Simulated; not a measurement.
# Li6Pr2Sn4, PBE: a self-consistent calculation at fixed positions

Program: an electronic-structure code (development build), plane waves with its own PAW datasets. The cell is a known structure type with other elements put in, at an estimated volume. It was generated, and needn't be a real material.

## Input

Lengths are in Å, energies in eV and positions fractional. Keys for the starting density, mixing and convergence are left out.

```yaml
crystal:
  lattice:
    - [0.0, 7.83525838, 0.0]
    - [-2.26184655, 3.91762919, 7.20638882]
    - [2.26184655, 3.91762919, 7.20638882]
  atoms:
    - { symbol: Li, position: [0.01135, 0.32205, 0.32195] }
    - { symbol: Li, position: [0.51135, 0.82205, 0.82195] }
    - { symbol: Li, position: [0.48865, 0.17795, 0.17805] }
    - { symbol: Li, position: [0.98865, 0.67795, 0.67805] }
    - { symbol: Li, position: [0.25, 0.75, 0.75] }
    - { symbol: Li, position: [0.75, 0.25, 0.25] }
    - { symbol: Pr, position: [0.0, 0.0, 0.0], spin: 2.0 }
    - { symbol: Pr, position: [0.5, 0.5, 0.5], spin: -2.0 }
    - { symbol: Sn, position: [0.207255, 0.126145, 0.126045] }
    - { symbol: Sn, position: [0.707255, 0.626145, 0.626045] }
    - { symbol: Sn, position: [0.292745, 0.373855, 0.373955] }
    - { symbol: Sn, position: [0.792745, 0.873855, 0.873955] }
kpoints:
  mp_grid: { grid: [3, 4, 4], shift: [0.0, 0.0, 0.0] }
magnetization:
  spin_polarized: true
scf:
  occupations: { method: fermi_dirac }
hamiltonian:
  pseudopotentials: { kind: paw }
  xc: pbe
basis:
  ecutwfc: 420
```

## Result

- Free energy: -39199.5689 eV per cell, -3266.6307 eV per atom (its zero depends on the PAW datasets)
- Energy extrapolated to zero smearing: -39199.3097 eV per cell
- Valence electrons: 100
- k-points at the start of the run: 26
- Spin: collinear
- Total spin moment of the cell: about 0.0 μB

Electrons near each atom are the smooth valence density's integral over a sphere (radii in Å: Li 1.40, Pr 1.40, Sn 1.40). The spheres may overlap, only waves up to 11 Å⁻¹ are summed, and the values aren't ionic charges. The spin moments are the program's own, from other spheres that don't overlap.

| Atom | Electrons | Spin moment, μB |
|---|---|---|
| Li 1 | 2.86 | 0.00 |
| Li 2 | 2.86 | 0.00 |
| Li 3 | 2.86 | 0.00 |
| Li 4 | 2.86 | 0.00 |
| Li 5 | 2.64 | 0.00 |
| Li 6 | 2.64 | 0.00 |
| Pr 7 | 10.43 | 2.10 |
| Pr 8 | 10.43 | -2.10 |
| Sn 9 | 12.36 | 0.00 |
| Sn 10 | 12.36 | 0.00 |
| Sn 11 | 12.36 | 0.00 |
| Sn 12 | 12.36 | 0.00 |

Long-wave Fourier components of the smooth valence density, as its integral over the cell times exp(-iG·r), in electrons:

| h k l | d, Å | Re | Im |
|---|---|---|---|
| 0 1 1 | 7.206 | 9.30 | 0.00 |
| 1 1 0 | 3.918 | -4.76 | 0.00 |
| 1 0 1 | 3.918 | -4.73 | 0.00 |
| 2 1 1 | 3.918 | -4.73 | 0.00 |
| 0 2 2 | 3.603 | -21.6 | 0.00 |
| 1 0 -1 | 3.442 | 38.1 | 0.00 |
| 1 1 2 | 3.442 | -14.1 | 0.00 |
| 1 2 1 | 3.442 | -14.1 | 0.00 |
| 1 -1 0 | 3.442 | 38.1 | 0.00 |
| 2 0 0 | 3.442 | -14.1 | 0.00 |
| 2 2 2 | 3.442 | 38.1 | 0.00 |
| 1 -1 -2 | 2.652 | 33.2 | 0.00 |
| 1 2 3 | 2.652 | 22.7 | 0.00 |
| 1 3 2 | 2.652 | 22.7 | 0.00 |

This state isn't known to be the ground state. An open f shell has many self-consistent states, and a run often ends in a higher one.
